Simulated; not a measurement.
# Sn6CaPb, r2SCAN: a self-consistent calculation at fixed positions

Program: an electronic-structure code (development build), plane waves with its own PAW datasets. The cell is a known structure type with other elements put in, at an estimated volume. It was generated, and needn't be a real material.

## Input

Lengths are in Å, energies in eV and positions fractional. Keys for the starting density, mixing and convergence are left out.

```yaml
crystal:
  lattice:
    - [5.874954, 0.0, 0.0]
    - [-0.698671, 5.833263, 0.0]
    - [-0.698671, -0.78735, 5.779881]
  atoms:
    - { symbol: Sn, position: [0.272, 0.272, 0.861] }
    - { symbol: Sn, position: [0.861, 0.272, 0.272] }
    - { symbol: Sn, position: [0.272, 0.861, 0.272] }
    - { symbol: Sn, position: [0.728, 0.728, 0.139] }
    - { symbol: Sn, position: [0.728, 0.139, 0.728] }
    - { symbol: Sn, position: [0.139, 0.728, 0.728] }
    - { symbol: Ca, position: [0.5, 0.5, 0.5] }
    - { symbol: Pb, position: [0.0, 0.0, 0.0] }
kpoints:
  mp_grid: { grid: [3, 3, 3], shift: [0.0, 0.0, 0.0] }
magnetization:
  spin_polarized: false
scf:
  occupations: { method: gaussian, width: 0.1373 }
  lower_state_search: "off"
hamiltonian:
  pseudopotentials: { kind: paw }
  xc: r2scan
basis:
  ecutwfc: 500
```

## Result

- Free energy: -49962.0913 eV per cell, -6245.2614 eV per atom (its zero depends on the PAW datasets)
- Energy extrapolated to zero smearing: -49962.0738 eV per cell
- Valence electrons: 108
- k-points at the start of the run: 6
- Spin: not polarised

Electrons near each atom are the smooth valence density's integral over a sphere (radii in Å: Sn 1.40, Ca 1.40, Pb 1.40). The spheres may overlap, only waves up to 11 Å⁻¹ are summed, and the values aren't ionic charges.

| Atom | Electrons |
|---|---|
| Sn 1 | 12.48 |
| Sn 2 | 12.48 |
| Sn 3 | 12.48 |
| Sn 4 | 12.48 |
| Sn 5 | 12.48 |
| Sn 6 | 12.48 |
| Ca 7 | 8.56 |
| Pb 8 | 13.30 |

Long-wave Fourier components of the smooth valence density, as its integral over the cell times exp(-iG·r), in electrons:

| h k l | d, Å | Re | Im |
|---|---|---|---|
| 0 1 0 | 5.780 | 11.9 | 0.00 |
| 1 0 0 | 5.780 | 11.9 | 0.00 |
| 0 0 1 | 5.780 | 11.9 | 0.00 |
| 1 -1 0 | 4.394 | 2.58 | 0.00 |
| 0 1 -1 | 4.394 | 2.58 | 0.00 |
| 1 0 -1 | 4.394 | 2.58 | 0.00 |
| 0 1 1 | 3.836 | 23.3 | 0.00 |
| 1 1 0 | 3.836 | 23.3 | 0.00 |
| 1 0 1 | 3.836 | 23.3 | 0.00 |
| 1 1 -1 | 3.498 | 18.5 | 0.00 |
| 1 -1 1 | 3.498 | 18.5 | 0.00 |
| 1 -1 -1 | 3.498 | 18.5 | 0.00 |
| 1 1 1 | 2.961 | -38.1 | 0.00 |
| 0 2 0 | 2.890 | -20.5 | 0.00 |

This state isn't known to be the ground state.
